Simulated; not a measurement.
# Si2Ce2Cu2, r2SCAN: a self-consistent calculation at fixed positions

Program: an electronic-structure code (development build), plane waves with its own PAW datasets. The cell is a known structure type with other elements put in, then strained and with its atoms displaced. It was generated, and needn't be a real material.

## Input

Lengths are in Å, energies in eV and positions fractional. Keys for the starting density, mixing and convergence are left out.

```yaml
crystal:
  lattice:
    - [4.332548, -0.002716, -0.001117]
    - [-2.168626, 3.743225, 0.004546]
    - [-0.001937, 0.007989, 7.507361]
  atoms:
    - { symbol: Si, position: [0.327815, 0.657133, 0.739447] }
    - { symbol: Si, position: [0.637218, 0.354487, 0.253213] }
    - { symbol: Ce, position: [0.973098, 0.988112, 0.992171] }
    - { symbol: Ce, position: [0.989162, 0.011205, 0.487812] }
    - { symbol: Cu, position: [0.323449, 0.660909, 0.23767] }
    - { symbol: Cu, position: [0.626941, 0.29854, 0.773569] }
kpoints:
  mp_grid: { grid: [5, 5, 3], shift: [0.0, 0.5, 0.5] }
magnetization:
  spin_polarized: false
scf:
  occupations: { method: gaussian, width: 0.0257 }
  lower_state_search: standard
hamiltonian:
  pseudopotentials: { kind: paw }
  xc: r2scan
basis:
  ecutwfc: 500
```

## Result

- Free energy: -27722.9245 eV per cell, -4620.4874 eV per atom (its zero depends on the PAW datasets)
- Energy extrapolated to zero smearing: -27722.9216 eV per cell
- Valence electrons: 70
- k-points at the start of the run: 38
- Spin: not polarised

Electrons near each atom are the smooth valence density's integral over a sphere (radii in Å: Si 1.40, Ce 1.40, Cu 1.40). The spheres may overlap, only waves up to 11 Å⁻¹ are summed, and the values aren't ionic charges.

| Atom | Electrons |
|---|---|
| Si 1 | 3.41 |
| Si 2 | 3.44 |
| Ce 3 | 9.30 |
| Ce 4 | 9.29 |
| Cu 5 | 18.66 |
| Cu 6 | 18.65 |

Long-wave Fourier components of the smooth valence density, as its integral over the cell times exp(-iG·r), in electrons:

| h k l | d, Å | Re | Im |
|---|---|---|---|
| 0 0 1 | 7.507 | 3.81 | -0.42 |
| 0 0 2 | 3.754 | -22.2 | 3.64 |
| 1 -1 0 | 3.752 | -4.70 | 0.79 |
| 1 0 0 | 3.748 | -7.95 | -1.60 |
| 0 1 0 | 3.742 | -3.00 | -1.61 |
| 1 -1 -1 | 3.358 | -25.2 | -1.51 |
| 1 -1 1 | 3.354 | 22.0 | -1.05 |
| 1 0 1 | 3.354 | -24.1 | -2.49 |
| 1 0 -1 | 3.352 | 20.0 | 4.84 |
| 0 1 1 | 3.352 | 23.7 | 3.06 |
| 0 1 -1 | 3.346 | -26.1 | -3.94 |
| 1 -1 -2 | 2.655 | 15.3 | 0.73 |
| 0 1 2 | 2.653 | 24.6 | 1.86 |
| 1 0 2 | 2.653 | 17.9 | 2.70 |

This state isn't known to be the ground state.
